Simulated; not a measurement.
# La2Co2AlC, BLYP: a self-consistent calculation at fixed positions

Program: an electronic-structure code (development build), plane waves with its own PAW datasets. The cell is strained, with displaced atoms. It was generated, and needn't be a real material.

## Input

Lengths are in Å, energies in eV and positions fractional. Keys for the starting density, mixing and convergence are left out.

```yaml
crystal:
  lattice:
    - [-2.014841, 3.068065, 4.566197]
    - [4.168548, -0.006109, 0.068022]
    - [2.005911, 3.070064, -4.571653]
  atoms:
    - { symbol: La, position: [0.170628, 0.701623, 0.805728] }
    - { symbol: La, position: [0.805915, 0.322634, 0.203627] }
    - { symbol: Co, position: [0.290995, 0.019224, 0.275587] }
    - { symbol: Co, position: [0.707555, 0.009914, 0.699657] }
    - { symbol: Al, position: [0.510549, 0.471079, 0.524681] }
    - { symbol: C, position: [0.015125, 0.010806, 0.016904] }
kpoints:
  mp_grid: { grid: [4, 5, 4], shift: [0.5, 0.5, 0.5] }
magnetization:
  spin_polarized: false
scf:
  occupations: { method: fermi_dirac, width: 0.0178 }
  lower_state_search: "off"
hamiltonian:
  pseudopotentials: { kind: paw }
  xc: blyp
basis:
  ecutwfc: 420
```

## Result

- Free energy: -23600.8240 eV per cell, -3933.4707 eV per atom (its zero depends on the PAW datasets)
- Energy extrapolated to zero smearing: -23600.8212 eV per cell
- Valence electrons: 63
- k-points at the start of the run: 40
- Spin: not polarised

Electrons near each atom are the smooth valence density's integral over a sphere (radii in Å: La 1.40, Co 1.39, Al 1.40, C 1.06). The spheres may overlap, only waves up to 11 Å⁻¹ are summed, and the values aren't ionic charges.

| Atom | Electrons |
|---|---|
| La 1 | 8.27 |
| La 2 | 8.24 |
| Co 3 | 17.41 |
| Co 4 | 17.03 |
| Al 5 | 2.32 |
| C 6 | 4.07 |

Long-wave Fourier components of the smooth valence density, as its integral over the cell times exp(-iG·r), in electrons:

| h k l | d, Å | Re | Im |
|---|---|---|---|
| 0 0 1 | 5.110 | -0.90 | -0.76 |
| 1 0 0 | 5.102 | -0.21 | 0.23 |
| 1 0 -1 | 4.601 | 24.6 | -3.08 |
| 0 1 0 | 3.843 | 25.7 | -2.71 |
| 1 -1 -1 | 3.751 | 25.8 | 0.14 |
| 1 -1 0 | 3.452 | -12.5 | -2.41 |
| 0 1 1 | 3.443 | -13.5 | 0.71 |
| 1 0 1 | 3.069 | -11.1 | -2.17 |
| 0 1 -1 | 2.799 | 3.05 | 0.83 |
| 1 1 0 | 2.791 | 0.56 | 0.31 |
| 1 0 -2 | 2.746 | -9.19 | 0.17 |
| 2 0 -1 | 2.742 | -11.1 | -0.81 |
| 2 -1 -1 | 2.725 | 1.03 | 0.94 |
| 1 -1 -2 | 2.723 | 1.78 | 1.80 |

This state isn't known to be the ground state.
